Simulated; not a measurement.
# PdGd, a composed functional: a self-consistent calculation at fixed positions

Program: an electronic-structure code (development build), plane waves with its own PAW datasets. The cell is a known structure type with other elements put in, at an estimated volume. It was generated, and needn't be a real material.

## Input

Lengths are in Å, energies in eV and positions fractional. Keys for the starting density, mixing and convergence are left out.

```yaml
crystal:
  lattice:
    - [3.540423, 0.0, 0.0]
    - [0.0, 3.540423, 0.0]
    - [0.0, 0.0, 3.540423]
  atoms:
    - { symbol: Pd, position: [0.0, 0.0, 0.0] }
    - { symbol: Gd, position: [0.5, 0.5, 0.5] }
kpoints:
  mp_grid: { grid: [3, 3, 3], shift: [0, 0, 0] }
magnetization:
  spin_polarized: false
scf:
  occupations: { method: fermi_dirac }
hamiltonian:
  pseudopotentials: { kind: paw }
  xc: { preset: r2scan0, exx: 0.257 }
basis:
  ecutwfc: 500
```

## Result

The hybrid ran on the mesh above. Its free energy and density were then corrected to a 5×5×5 mesh, by adding the change that an r2SCAN run showed between the two meshes.

- Free energy: -16320.5919 eV per cell, -8160.2959 eV per atom (its zero depends on the PAW datasets)
- Valence electrons: 36
- Spin: not polarised

Electrons near each atom are the smooth valence density's integral over a sphere (radii in Å: Pd 1.40, Gd 1.40). The spheres may overlap, only waves up to 11 Å⁻¹ are summed, and the values aren't ionic charges.

| Atom | Electrons |
|---|---|
| Pd 1 | 17.35 |
| Gd 2 | 15.94 |

Long-wave Fourier components of the smooth valence density, as the integral over the cell of the density times exp(-iG·r), in electrons:

| h k l | d, Å | Re | Im |
|---|---|---|---|
| 0 0 1 | 3.540 | 1.17 | 0.00 |
| 0 1 0 | 3.540 | 1.17 | 0.00 |
| 1 0 0 | 3.540 | 1.17 | 0.00 |
| 0 1 1 | 2.503 | 18.9 | 0.00 |
| 0 1 -1 | 2.503 | 18.9 | 0.00 |
| 1 0 1 | 2.503 | 18.9 | 0.00 |
| 1 0 -1 | 2.503 | 18.9 | 0.00 |
| 1 1 0 | 2.503 | 18.9 | 0.00 |
| 1 -1 0 | 2.503 | 18.9 | 0.00 |
| 1 1 1 | 2.044 | 0.60 | 0.00 |
| 1 1 -1 | 2.044 | 0.60 | 0.00 |
| 1 -1 1 | 2.044 | 0.60 | 0.00 |
| 1 -1 -1 | 2.044 | 0.60 | 0.00 |
| 0 0 2 | 1.770 | 11.5 | 0.00 |

This state isn't known to be the ground state. Spin polarisation was switched off, and a magnetic state may lie much lower.
